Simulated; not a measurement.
# O7Be4Te, r2SCAN with spin-orbit coupling: a self-consistent calculation at fixed positions

Program: an electronic-structure code (development build), plane waves with its own PAW datasets. The cell is strained, with displaced atoms. It was generated, and needn't be a real material.

## Input

Lengths are in Å, energies in eV and positions fractional. Keys for the starting density, mixing and convergence are left out.

```yaml
crystal:
  lattice:
    - [-0.055284, 3.692911, 3.751682]
    - [3.830302, -0.128486, 3.824884]
    - [3.727543, 3.663355, -0.025727]
  atoms:
    - { symbol: O, position: [0.763174, 0.712633, 0.762968] }
    - { symbol: O, position: [0.790516, 0.236114, 0.259915] }
    - { symbol: O, position: [0.766185, 0.231371, 0.739043] }
    - { symbol: O, position: [0.245193, 0.733693, 0.770781] }
    - { symbol: O, position: [0.227244, 0.759243, 0.277817] }
    - { symbol: O, position: [0.705141, 0.74311, 0.277353] }
    - { symbol: O, position: [0.214226, 0.246211, 0.771622] }
    - { symbol: Be, position: [0.602339, 0.628725, 0.619101] }
    - { symbol: Be, position: [0.143735, 0.638721, 0.624215] }
    - { symbol: Be, position: [0.6252, 0.615507, 0.137432] }
    - { symbol: Be, position: [0.571865, 0.135791, 0.635898] }
    - { symbol: Te, position: [0.992625, 0.003379, 0.985414] }
kpoints:
  mp_grid: { grid: [4, 4, 4], shift: [0.5, 0.0, 0.5] }
magnetization:
  noncollinear: true
  spin_orbit: true
scf:
  occupations: { method: methfessel_paxton, width: 0.0118 }
hamiltonian:
  pseudopotentials: { kind: paw_fr }
  xc: r2scan
basis:
  ecutwfc: 500
```

## Result

- Free energy: -11343.4933 eV per cell, -945.2911 eV per atom (its zero depends on the PAW datasets)
- Energy extrapolated to zero smearing: -11343.4933 eV per cell
- Valence electrons: 66
- k-points at the start of the run: 32
- Spin: spinor wavefunctions, with every site's spin moment under 0.01 μB

Electrons near each atom are the smooth valence density's integral over a sphere (radii in Å: O 0.95, Be 1.31, Te 1.40). The spheres may overlap, only waves up to 11 Å⁻¹ are summed, and the values aren't ionic charges.

| Atom | Electrons |
|---|---|
| O 1 | 5.91 |
| O 2 | 5.86 |
| O 3 | 5.97 |
| O 4 | 6.04 |
| O 5 | 5.91 |
| O 6 | 5.96 |
| O 7 | 6.03 |
| Be 8 | 4.88 |
| Be 9 | 5.18 |
| Be 10 | 4.60 |
| Be 11 | 3.75 |
| Te 12 | 15.73 |

Long-wave Fourier components of the smooth valence density, as the integral over the cell of the density times exp(-iG·r), in electrons:

| h k l | d, Å | Re | Im |
|---|---|---|---|
| 0 1 0 | 4.486 | 9.83 | 6.47 |
| 1 0 0 | 4.372 | 12.9 | 6.64 |
| 0 0 1 | 4.326 | 9.44 | 7.59 |
| 1 1 1 | 4.286 | 7.99 | -5.10 |
| 0 1 1 | 3.804 | 15.5 | -1.53 |
| 1 1 0 | 3.800 | 16.1 | -3.18 |
| 1 0 1 | 3.739 | 15.6 | 1.61 |
| 1 -1 0 | 2.724 | 4.13 | 2.82 |
| 1 2 1 | 2.704 | 3.78 | 0.82 |
| 0 1 -1 | 2.700 | 3.78 | -0.50 |
| 1 0 -1 | 2.673 | 4.43 | -2.79 |
| 2 1 1 | 2.631 | 3.92 | -3.61 |
| 1 1 2 | 2.613 | 4.11 | 3.60 |
| 0 2 1 | 2.330 | 11.2 | -2.99 |

This state isn't known to be the ground state.
